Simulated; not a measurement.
# K8H7O8, a composed functional: a self-consistent calculation at fixed positions

Program: an electronic-structure code (development build), plane waves with its own PAW datasets. The cell is a crystal's, with a point defect. It was generated, and needn't be a real material.

## Input

Lengths are in Å, energies in eV and positions fractional. Keys for the starting density, mixing and convergence are left out.

```yaml
crystal:
  lattice:
    - [5.768636, 0.003429, 0.170236]
    - [0.00458, 7.943465, -0.053997]
    - [-2.416686, -0.051144, 7.148866]
  atoms:
    - { symbol: K, position: [0.755295, 0.127306, 0.054802] }
    - { symbol: K, position: [0.786711, 0.61719, 0.074273] }
    - { symbol: K, position: [0.728461, 0.37457, 0.43942] }
    - { symbol: K, position: [0.728125, 0.872573, 0.442529] }
    - { symbol: K, position: [0.250753, 0.375977, 0.945963] }
    - { symbol: K, position: [0.239326, 0.868744, 0.940068] }
    - { symbol: K, position: [0.253405, 0.133283, 0.560202] }
    - { symbol: K, position: [0.26778, 0.616157, 0.568662] }
    - { symbol: H, position: [0.309195, 0.079405, 0.241508] }
    - { symbol: H, position: [0.30516, 0.574313, 0.246103] }
    - { symbol: H, position: [0.17534, 0.318191, 0.263408] }
    - { symbol: H, position: [0.697031, 0.455367, 0.758496] }
    - { symbol: H, position: [0.681731, 0.924583, 0.756267] }
    - { symbol: H, position: [0.804143, 0.192193, 0.74477] }
    - { symbol: H, position: [0.795106, 0.688116, 0.739829] }
    - { symbol: O, position: [0.438656, 0.136049, 0.209217] }
    - { symbol: O, position: [0.444315, 0.625956, 0.20274] }
    - { symbol: O, position: [0.061086, 0.380639, 0.286221] }
    - { symbol: O, position: [0.059554, 0.885445, 0.291739] }
    - { symbol: O, position: [0.575609, 0.365083, 0.776983] }
    - { symbol: O, position: [0.555742, 0.877706, 0.793376] }
    - { symbol: O, position: [0.937678, 0.128726, 0.72005] }
    - { symbol: O, position: [0.953747, 0.63055, 0.716673] }
kpoints:
  mp_grid: { grid: [3, 3, 3], shift: [0.5, 0.0, 0.5] }
magnetization:
  spin_polarized: false
scf:
  occupations: { method: fermi_dirac, width: 0.1258 }
  lower_state_search: "off"
hamiltonian:
  pseudopotentials: { kind: paw }
  xc: { exchange: { rpw86: 0.5, slater: 0.5 }, correlation: pbesol }
basis:
  ecutwfc: 420
```

## Result

- Free energy: -16762.1368 eV per cell, -728.7886 eV per atom (its zero depends on the PAW datasets)
- Energy extrapolated to zero smearing: -16761.9550 eV per cell
- Valence electrons: 127
- k-points at the start of the run: 14
- Spin: not polarised

Electrons near each atom are the smooth valence density's integral over a sphere (radii in Å: K 1.40, H 0.66, O 0.95). The spheres may overlap, only waves up to 11 Å⁻¹ are summed, and the values aren't ionic charges.

| Atom | Electrons |
|---|---|
| K 1 | 7.90 |
| K 2 | 7.89 |
| K 3 | 7.89 |
| K 4 | 7.88 |
| K 5 | 7.88 |
| K 6 | 7.89 |
| K 7 | 7.89 |
| K 8 | 7.89 |
| H 9 | 1.07 |
| H 10 | 0.90 |
| H 11 | 1.33 |
| H 12 | 0.89 |
| H 13 | 1.16 |
| H 14 | 1.03 |
| H 15 | 0.82 |
| O 16 | 5.77 |
| O 17 | 5.68 |
| O 18 | 5.86 |
| O 19 | 5.36 |
| O 20 | 5.70 |
| O 21 | 5.80 |
| O 22 | 5.75 |
| O 23 | 5.67 |

Long-wave Fourier components of the smooth valence density, as the integral over the cell of the density times exp(-iG·r), in electrons:

| h k l | d, Å | Re | Im |
|---|---|---|---|
| 0 1 0 | 7.943 | -1.49 | -2.00 |
| 0 0 1 | 7.216 | 0.68 | 0.93 |
| 1 0 0 | 5.519 | -0.62 | 0.54 |
| 0 1 -1 | 5.378 | 1.15 | -0.75 |
| 0 1 1 | 5.305 | -0.55 | 1.59 |
| 1 0 -1 | 5.174 | -5.28 | -0.58 |
| 1 -1 0 | 4.539 | -0.59 | 0.02 |
| 1 1 0 | 4.526 | -0.56 | 1.40 |
| 1 1 -1 | 4.349 | 0.77 | -1.47 |
| 1 -1 -1 | 4.322 | -1.81 | 1.37 |
| 0 2 0 | 3.971 | -0.71 | -0.50 |
| 1 0 1 | 3.872 | -5.79 | -0.22 |
| 0 0 2 | 3.608 | -6.58 | -1.48 |
| 1 0 -2 | 3.529 | -0.10 | -1.66 |

This state isn't known to be the ground state.
